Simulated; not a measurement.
# DyAg2S2, r2SCAN: a self-consistent calculation at fixed positions

Program: an electronic-structure code (development build), plane waves with its own PAW datasets. The cell is a known structure type with other elements put in, then strained and with its atoms displaced. It was generated, and needn't be a real material.

## Input

Lengths are in Å, energies in eV and positions fractional. Keys for the starting density, mixing and convergence are left out.

```yaml
crystal:
  lattice:
    - [4.334903, -0.001699, -0.063811]
    - [-2.168923, 3.654637, 0.150651]
    - [-0.104664, 0.2249, 6.899738]
  atoms:
    - { symbol: Dy, position: [0.961383, 0.007784, 0.00503] }
    - { symbol: Ag, position: [0.343456, 0.652239, 0.630969] }
    - { symbol: Ag, position: [0.718599, 0.367685, 0.399831] }
    - { symbol: S, position: [0.377538, 0.68944, 0.257514] }
    - { symbol: S, position: [0.673063, 0.345937, 0.749332] }
kpoints:
  mp_grid: { grid: [5, 5, 3], shift: [0.0, 0.5, 0.5] }
magnetization:
  spin_polarized: false
scf:
  occupations: { method: fermi_dirac }
  lower_state_search: standard
hamiltonian:
  pseudopotentials: { kind: paw }
  xc: r2scan
basis:
  ecutwfc: 500
```

## Result

- Free energy: -27637.5286 eV per cell, -5527.5057 eV per atom (its zero depends on the PAW datasets)
- Energy extrapolated to zero smearing: -27637.3442 eV per cell
- Valence electrons: 70
- k-points at the start of the run: 38
- Spin: not polarised

Electrons near each atom are the smooth valence density's integral over a sphere (radii in Å: Dy 1.40, Ag 1.40, S 1.32). The spheres may overlap, only waves up to 11 Å⁻¹ are summed, and the values aren't ionic charges.

| Atom | Electrons |
|---|---|
| Dy 1 | 17.79 |
| Ag 2 | 18.12 |
| Ag 3 | 18.12 |
| S 4 | 5.39 |
| S 5 | 5.46 |

Long-wave Fourier components of the smooth valence density, as its integral over the cell times exp(-iG·r), in electrons:

| h k l | d, Å | Re | Im |
|---|---|---|---|
| 0 0 1 | 6.886 | -8.34 | 1.95 |
| 1 0 0 | 3.727 | -1.04 | 6.30 |
| 1 -1 0 | 3.725 | -2.95 | 6.16 |
| 0 1 0 | 3.648 | -6.82 | 0.80 |
| 0 0 2 | 3.443 | 10.5 | -1.21 |
| 1 -1 -1 | 3.360 | 32.9 | 3.61 |
| 0 1 1 | 3.314 | 17.7 | -1.60 |
| 1 0 1 | 3.288 | 31.6 | -3.23 |
| 1 0 -1 | 3.267 | 9.01 | 3.81 |
| 1 -1 1 | 3.198 | 12.4 | 4.38 |
| 0 1 -1 | 3.140 | 33.9 | 1.12 |
| 1 -1 -2 | 2.606 | -8.40 | 2.69 |
| 0 1 2 | 2.589 | 28.3 | -5.55 |
| 1 0 2 | 2.539 | -6.36 | 9.61 |

This state isn't known to be the ground state.
